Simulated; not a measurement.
# La4Te3, r2SCAN: a self-consistent calculation at fixed positions

Program: an electronic-structure code (development build), plane waves with its own PAW datasets. The cell is a crystal's, with a point defect. It was generated, and needn't be a real material.

## Input

Lengths are in Å, energies in eV and positions fractional. Keys for the starting density, mixing and convergence are left out.

```yaml
crystal:
  lattice:
    - [-3.364222, 6.172553, 3.075354]
    - [3.240727, -3.241858, 6.338376]
    - [3.12144, 2.996423, -0.063074]
  atoms:
    - { symbol: La, position: [0.001583, 0.025081, 0.964803] }
    - { symbol: La, position: [0.024628, 0.492258, 0.479208] }
    - { symbol: La, position: [0.514519, 0.784925, 0.786725] }
    - { symbol: La, position: [0.487007, 0.232295, 0.288221] }
    - { symbol: Te, position: [0.234035, 0.879444, 0.399709] }
    - { symbol: Te, position: [0.758674, 0.118335, 0.660645] }
    - { symbol: Te, position: [0.748796, 0.619836, 0.101015] }
kpoints:
  mp_grid: { grid: [3, 3, 4], shift: [0.5, 0.0, 0.0] }
magnetization:
  spin_polarized: false
scf:
  occupations: { method: fermi_dirac }
  lower_state_search: "off"
hamiltonian:
  pseudopotentials: { kind: paw }
  xc: r2scan
basis:
  ecutwfc: 500
```

## Result

- Free energy: -46052.1184 eV per cell, -6578.8741 eV per atom (its zero depends on the PAW datasets)
- Energy extrapolated to zero smearing: -46052.0343 eV per cell
- Valence electrons: 92
- k-points at the start of the run: 19
- Spin: not polarised

Electrons near each atom are the smooth valence density's integral over a sphere (radii in Å: La 1.40, Te 1.40). The spheres may overlap, only waves up to 11 Å⁻¹ are summed, and the values aren't ionic charges.

| Atom | Electrons |
|---|---|
| La 1 | 8.30 |
| La 2 | 8.14 |
| La 3 | 8.27 |
| La 4 | 8.18 |
| Te 5 | 14.36 |
| Te 6 | 14.45 |
| Te 7 | 14.27 |

Long-wave Fourier components of the smooth valence density, as its integral over the cell times exp(-iG·r), in electrons:

| h k l | d, Å | Re | Im |
|---|---|---|---|
| 0 1 0 | 7.671 | 13.6 | 8.04 |
| 1 0 0 | 7.314 | 2.09 | 13.1 |
| 1 -1 0 | 5.902 | -8.77 | -7.39 |
| 1 1 0 | 4.841 | 6.46 | -9.08 |
| 0 0 1 | 4.202 | -6.38 | -3.30 |
| 1 0 1 | 4.090 | -12.2 | 14.2 |
| 0 2 0 | 3.835 | 2.70 | -11.3 |
| 0 1 1 | 3.760 | -1.59 | 15.4 |
| 1 -1 1 | 3.709 | -1.99 | -6.71 |
| 1 -2 0 | 3.708 | -12.4 | 1.84 |
| 2 0 0 | 3.657 | -12.0 | -2.99 |
| 0 1 -1 | 3.614 | -12.1 | -3.48 |
| 2 -1 0 | 3.585 | -9.81 | 9.24 |
| 1 1 1 | 3.517 | -12.3 | -1.06 |

This state isn't known to be the ground state.
